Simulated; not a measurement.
# Sn2Ni2Cu3Tm, PBE: a self-consistent calculation at fixed positions

Program: an electronic-structure code (development build), plane waves with its own PAW datasets. The cell is a crystal's, with a point defect. It was generated, and needn't be a real material.

## Input

Lengths are in Å, energies in eV and positions fractional. Keys for the starting density, mixing and convergence are left out.

```yaml
crystal:
  lattice:
    - [-3.192574, -0.047946, 3.129887]
    - [3.141595, 0.071004, 3.078908]
    - [0.11895, 6.104918, 0.023057]
  atoms:
    - { symbol: Sn, position: [0.994722, 0.000408, 0.000828] }
    - { symbol: Sn, position: [0.496758, 0.471548, 0.507101] }
    - { symbol: Ni, position: [0.985725, 0.983693, 0.484028] }
    - { symbol: Ni, position: [0.494224, 0.503747, 0.00121] }
    - { symbol: Cu, position: [0.011138, 0.499459, 0.236747] }
    - { symbol: Tm, position: [0.503512, 0.989596, 0.750072] }
    - { symbol: Cu, position: [0.985405, 0.502047, 0.759473] }
    - { symbol: Cu, position: [0.501286, 0.978875, 0.24114] }
kpoints:
  mp_grid: { grid: [4, 4, 3], shift: [0.5, 0.5, 0.0] }
magnetization:
  spin_polarized: false
scf:
  occupations: { method: fermi_dirac }
  lower_state_search: "off"
hamiltonian:
  pseudopotentials: { kind: paw }
  xc: pbe
basis:
  ecutwfc: 420
```

## Result

- Free energy: -56513.3826 eV per cell, -7064.1728 eV per atom (its zero depends on the PAW datasets)
- Energy extrapolated to zero smearing: -56513.1616 eV per cell
- Valence electrons: 144
- k-points at the start of the run: 24
- Spin: not polarised

Electrons near each atom are the smooth valence density's integral over a sphere (radii in Å: Sn 1.40, Ni 1.38, Cu 1.40, Tm 1.40). The spheres may overlap, only waves up to 11 Å⁻¹ are summed, and the values aren't ionic charges.

| Atom | Electrons |
|---|---|
| Sn 1 | 12.56 |
| Sn 2 | 12.50 |
| Ni 3 | 17.49 |
| Ni 4 | 17.58 |
| Cu 5 | 18.57 |
| Tm 6 | 21.45 |
| Cu 7 | 18.67 |
| Cu 8 | 18.65 |

Long-wave Fourier components of the smooth valence density, as its integral over the cell times exp(-iG·r), in electrons:

| h k l | d, Å | Re | Im |
|---|---|---|---|
| 0 0 1 | 6.101 | 3.61 | 1.71 |
| 1 0 0 | 4.469 | -2.48 | 1.91 |
| 0 1 0 | 4.396 | 2.18 | 3.65 |
| 1 0 -1 | 3.643 | -6.52 | 2.25 |
| 0 1 1 | 3.623 | -11.1 | 0.63 |
| 1 0 1 | 3.569 | -11.9 | -4.87 |
| 0 1 -1 | 3.513 | -13.0 | 0.67 |
| 1 -1 0 | 3.165 | -15.8 | 2.67 |
| 1 1 0 | 3.104 | -16.2 | 2.06 |
| 0 0 2 | 3.051 | -15.8 | -0.60 |
| 1 -1 -1 | 2.855 | -5.91 | 4.86 |
| 1 1 1 | 2.776 | -1.20 | -5.89 |
| 1 -1 1 | 2.767 | 0.57 | 0.39 |
| 1 1 -1 | 2.758 | -3.42 | -1.52 |

This state isn't known to be the ground state.
